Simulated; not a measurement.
# Li2S2Rb2, r2SCAN: a self-consistent calculation at fixed positions

Program: an electronic-structure code (development build), plane waves with its own PAW datasets. The cell is a slab in vacuum. It was generated, and needn't be a real material.

## Input

Lengths are in Å, energies in eV and positions fractional. Keys for the starting density, mixing and convergence are left out.

```yaml
crystal:
  lattice:
    - [7.323016, 0.0, 0.0]
    - [-0.031382, 4.482029, 0.0]
    - [0.0, 0.0, 13.16094]
  atoms:
    - { symbol: Li, position: [0.982284, 0.014482, 0.088757] }
    - { symbol: Li, position: [0.018163, 0.527822, 0.243966] }
    - { symbol: S, position: [0.160771, 0.019271, 0.247972] }
    - { symbol: S, position: [0.809707, 0.511962, 0.089217] }
    - { symbol: Rb, position: [0.64367, 0.989198, 0.249154] }
    - { symbol: Rb, position: [0.341727, 0.45312, 0.081848] }
kpoints:
  mp_grid: { grid: [3, 4, 1], shift: [0.0, 0.0, 0.0] }
magnetization:
  spin_polarized: false
scf:
  occupations: { method: fermi_dirac, width: 0.1387 }
  lower_state_search: "off"
hamiltonian:
  pseudopotentials: { kind: paw }
  xc: r2scan
basis:
  ecutwfc: 500
```

## Result

- Free energy: -8784.2858 eV per cell, -1464.0476 eV per atom (its zero depends on the PAW datasets)
- Energy extrapolated to zero smearing: -8784.2855 eV per cell
- Valence electrons: 36
- k-points at the start of the run: 7
- Spin: not polarised

Electrons near each atom are the smooth valence density's integral over a sphere (radii in Å: Li 1.40, S 1.32, Rb 1.40). The spheres may overlap, only waves up to 11 Å⁻¹ are summed, and the values aren't ionic charges.

| Atom | Electrons |
|---|---|
| Li 1 | 2.64 |
| Li 2 | 2.70 |
| S 3 | 5.28 |
| S 4 | 5.26 |
| Rb 5 | 7.47 |
| Rb 6 | 7.47 |

Long-wave Fourier components of the smooth valence density, as its integral over the cell times exp(-iG·r), in electrons:

| h k l | d, Å | Re | Im |
|---|---|---|---|
| 0 0 1 | 13.161 | 15.1 | -26.1 |
| 1 0 0 | 7.323 | 1.46 | 0.10 |
| 0 0 2 | 6.580 | -8.09 | -13.9 |
| 1 0 1 | 6.399 | 0.95 | -1.84 |
| 1 0 -1 | 6.399 | -0.04 | 0.81 |
| 1 0 2 | 4.895 | -1.28 | -2.19 |
| 1 0 -2 | 4.895 | -0.50 | -0.50 |
| 0 1 0 | 4.482 | 0.25 | -1.36 |
| 0 0 3 | 4.387 | -1.27 | 0.04 |
| 0 1 1 | 4.243 | -7.29 | -5.49 |
| 0 1 -1 | 4.243 | -6.26 | 2.80 |
| 1 -1 0 | 3.835 | 2.31 | 1.57 |
| 1 1 0 | 3.811 | -2.06 | 2.88 |
| 1 0 3 | 3.763 | -2.50 | -0.22 |

This state isn't known to be the ground state.
